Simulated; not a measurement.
# BaZrO6C2, a composed functional: a self-consistent calculation at fixed positions

Program: an electronic-structure code (development build), plane waves with its own PAW datasets. The cell is a known structure type with other elements put in, at an estimated volume. It was generated, and needn't be a real material.

## Input

Lengths are in Å, energies in eV and positions fractional. Keys for the starting density, mixing and convergence are left out.

```yaml
crystal:
  lattice:
    - [5.104889, 0.0, 0.0]
    - [-2.552444, 4.420966, 0.0]
    - [-2.552444, 1.473655, 5.677235]
  atoms:
    - { symbol: Ba, position: [0.5, 0.5, 0.5] }
    - { symbol: Zr, position: [0.0, 0.0, 0.0] }
    - { symbol: O, position: [0.11132, 0.44932, 0.77334] }
    - { symbol: O, position: [0.55068, 0.88866, 0.77334] }
    - { symbol: O, position: [0.11134, 0.88868, 0.77334] }
    - { symbol: O, position: [0.44932, 0.11132, 0.22666] }
    - { symbol: O, position: [0.88866, 0.55068, 0.22666] }
    - { symbol: O, position: [0.88868, 0.11134, 0.22666] }
    - { symbol: C, position: [0.26072, 0.73928, 0.78216] }
    - { symbol: C, position: [0.73928, 0.26072, 0.21784] }
kpoints:
  mp_grid: { grid: [4, 4, 3], shift: [0.5, 0.5, 0.0] }
magnetization:
  spin_polarized: false
scf:
  occupations: { method: methfessel_paxton, width: 0.0513 }
  lower_state_search: "off"
hamiltonian:
  pseudopotentials: { kind: paw }
  xc: { exchange: { slater: 0.35, rpbe: 0.65 }, correlation: lda }
basis:
  ecutwfc: 420
```

## Result

- Free energy: -14042.7337 eV per cell, -1404.2734 eV per atom (its zero depends on the PAW datasets)
- Energy extrapolated to zero smearing: -14042.7333 eV per cell
- Valence electrons: 66
- k-points at the start of the run: 16
- Spin: not polarised

Electrons near each atom are the smooth valence density's integral over a sphere (radii in Å: Ba 1.40, Zr 1.40, O 0.95, C 1.06). The spheres may overlap, only waves up to 11 Å⁻¹ are summed, and the values aren't ionic charges.

| Atom | Electrons |
|---|---|
| Ba 1 | 7.34 |
| Zr 2 | 10.53 |
| O 3 | 6.02 |
| O 4 | 6.02 |
| O 5 | 6.02 |
| O 6 | 6.02 |
| O 7 | 6.02 |
| O 8 | 6.02 |
| C 9 | 5.93 |
| C 10 | 5.93 |

Long-wave Fourier components of the smooth valence density, as its integral over the cell times exp(-iG·r), in electrons:

| h k l | d, Å | Re | Im |
|---|---|---|---|
| 0 0 1 | 5.677 | 8.60 | 0.00 |
| 0 1 0 | 4.279 | 8.32 | 0.00 |
| 1 0 0 | 4.279 | 8.32 | 0.00 |
| 1 -1 -1 | 4.279 | 8.31 | 0.00 |
| 1 0 -1 | 3.924 | -1.43 | 0.00 |
| 0 1 1 | 3.924 | -1.43 | 0.00 |
| 1 -1 0 | 3.924 | -1.44 | 0.00 |
| 0 1 -1 | 3.067 | 23.2 | 0.00 |
| 1 0 1 | 3.067 | 23.2 | 0.00 |
| 1 -1 -2 | 3.067 | 23.2 | 0.00 |
| 0 0 2 | 2.839 | -19.8 | 0.00 |
| 0 1 2 | 2.698 | -5.80 | 0.00 |
| 1 0 -2 | 2.698 | -5.80 | 0.00 |
| 1 -1 1 | 2.698 | -5.82 | 0.00 |

This state isn't known to be the ground state.
